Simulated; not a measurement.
# NaPb, PBE with spin-orbit coupling: a self-consistent calculation at fixed positions

Program: an electronic-structure code (development build), plane waves with its own PAW datasets. The cell is a known structure type with other elements put in, then strained and with its atoms displaced. It was generated, and needn't be a real material.

## Input

Lengths are in Å, energies in eV and positions fractional. Keys for the starting density, mixing and convergence are left out.

```yaml
crystal:
  lattice:
    - [0.078688, 2.735954, 2.88277]
    - [2.969785, -0.021513, 2.982971]
    - [2.95234, 2.81871, -0.004068]
  atoms:
    - { symbol: Na, position: [0.007085, 0.009822, 0.967016] }
    - { symbol: Pb, position: [0.501716, 0.483974, 0.507352] }
kpoints:
  mp_grid: { grid: [6, 5, 5], shift: [0.5, 0.5, 0.5] }
magnetization:
  noncollinear: true
  spin_orbit: true
scf:
  occupations: { method: gaussian, width: 0.0583 }
hamiltonian:
  pseudopotentials: { kind: paw_fr }
  xc: pbe
basis:
  ecutwfc: 420
```

## Result

- Free energy: -13430.8002 eV per cell, -6715.4001 eV per atom (its zero depends on the PAW datasets)
- Energy extrapolated to zero smearing: -13430.7998 eV per cell
- Valence electrons: 23
- k-points at the start of the run: 75
- Spin: spinor wavefunctions, with every site's spin moment under 0.01 μB

Electrons near each atom are the smooth valence density's integral over a sphere (radii in Å: Na 1.40, Pb 1.40). The spheres may overlap, only waves up to 11 Å⁻¹ are summed, and the values aren't ionic charges.

| Atom | Electrons |
|---|---|
| Na 1 | 8.56 |
| Pb 2 | 12.13 |

Long-wave Fourier components of the smooth valence density, as the integral over the cell of the density times exp(-iG·r), in electrons:

| h k l | d, Å | Re | Im |
|---|---|---|---|
| 0 1 0 | 3.376 | -1.42 | -1.27 |
| 0 0 1 | 3.354 | -1.56 | 1.82 |
| 1 1 1 | 3.342 | -1.41 | 0.34 |
| 1 0 0 | 3.224 | -1.22 | -0.22 |
| 1 1 0 | 2.932 | 13.8 | -0.04 |
| 0 1 1 | 2.920 | 13.7 | 1.34 |
| 1 0 1 | 2.786 | 13.1 | 0.64 |
| 1 2 1 | 2.104 | 10.1 | 0.89 |
| 0 1 -1 | 2.058 | 9.65 | -0.78 |
| 1 1 2 | 2.039 | 9.53 | 1.62 |
| 1 0 -1 | 2.035 | 9.62 | -1.18 |
| 1 -1 0 | 1.994 | 9.51 | -0.38 |
| 2 1 1 | 1.984 | 9.46 | 0.43 |
| 1 2 0 | 1.790 | 1.44 | -1.46 |

This state isn't known to be the ground state.
